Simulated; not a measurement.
# V2As2, PBE +U: a self-consistent calculation at fixed positions

Program: an electronic-structure code (development build), plane waves with its own PAW datasets. The cell is a known structure type with other elements put in, at an estimated volume. It was generated, and needn't be a real material.

## Input

Lengths are in Å, energies in eV and positions fractional. Keys for the starting density, mixing and convergence are left out.

```yaml
crystal:
  lattice:
    - [5.06526675, 2.53263338, 2.53263338]
    - [2.53263338, 5.06526675, 2.53263338]
    - [2.53263338, 2.53263338, 5.06526675]
  atoms:
    - { symbol: V, position: [0.0, 0.0, 0.0], spin: 2.0 }
    - { symbol: V, position: [0.5, 0.5, 0.5], spin: -2.0 }
    - { symbol: As, position: [0.25, 0.25, 0.25] }
    - { symbol: As, position: [0.75, 0.75, 0.75] }
kpoints:
  mp_grid: { grid: [6, 6, 6], shift: [0.0, 0.0, 0.0] }
magnetization:
  spin_polarized: true
scf:
  occupations: { method: fermi_dirac }
hamiltonian:
  pseudopotentials: { kind: paw }
  xc: pbe
  hubbard:
    sites: [{ species: V, l: d, u_eff: 2.44 }]
    projectors: all-electron-ortho-atomic
basis:
  ecutwfc: 420
```

## Result

- Free energy: -15533.7470 eV per cell, -3883.4368 eV per atom (its zero depends on the PAW datasets)
- Energy extrapolated to zero smearing: -15533.7238 eV per cell
- Valence electrons: 56
- k-points at the start of the run: 112 (the crystal's symmetry wasn't imposed)
- Spin: collinear
- Total spin moment of the cell: about 0.0 μB

Electrons near each atom are the smooth valence density's integral over a sphere (radii in Å: V 1.40, As 1.40). The spheres may overlap, only waves up to 11 Å⁻¹ are summed, and the values aren't ionic charges. The spin moments are the program's own, from other spheres that don't overlap.

| Atom | Electrons | Spin moment, μB |
|---|---|---|
| V 1 | 12.23 | 1.98 |
| V 2 | 12.23 | -1.98 |
| As 3 | 14.45 | 0.00 |
| As 4 | 14.45 | 0.00 |

Long-wave Fourier components of the smooth valence density, as the integral over the cell of the density times exp(-iG·r), in electrons:

| h k l | d, Å | Re | Im |
|---|---|---|---|
| 2 2 2 | 2.924 | -3.47 | 0.00 |
| 0 1 1 | 2.924 | -3.46 | 0.00 |
| 1 0 1 | 2.924 | -3.51 | 0.00 |
| 1 1 0 | 2.924 | -3.46 | 0.00 |
| 1 1 2 | 2.533 | 32.4 | 0.00 |
| 1 2 1 | 2.533 | 32.2 | 0.00 |
| 2 1 1 | 2.533 | 32.4 | 0.00 |
| 3 3 2 | 1.791 | 22.6 | 0.00 |
| 2 3 3 | 1.791 | 22.6 | 0.00 |
| 3 2 3 | 1.791 | 22.7 | 0.00 |
| 0 1 -1 | 1.791 | 22.7 | 0.00 |
| 1 0 -1 | 1.791 | 22.7 | 0.00 |
| 1 -1 0 | 1.791 | 22.7 | 0.00 |
| 3 4 3 | 1.527 | -2.71 | 0.00 |

This state isn't known to be the ground state.
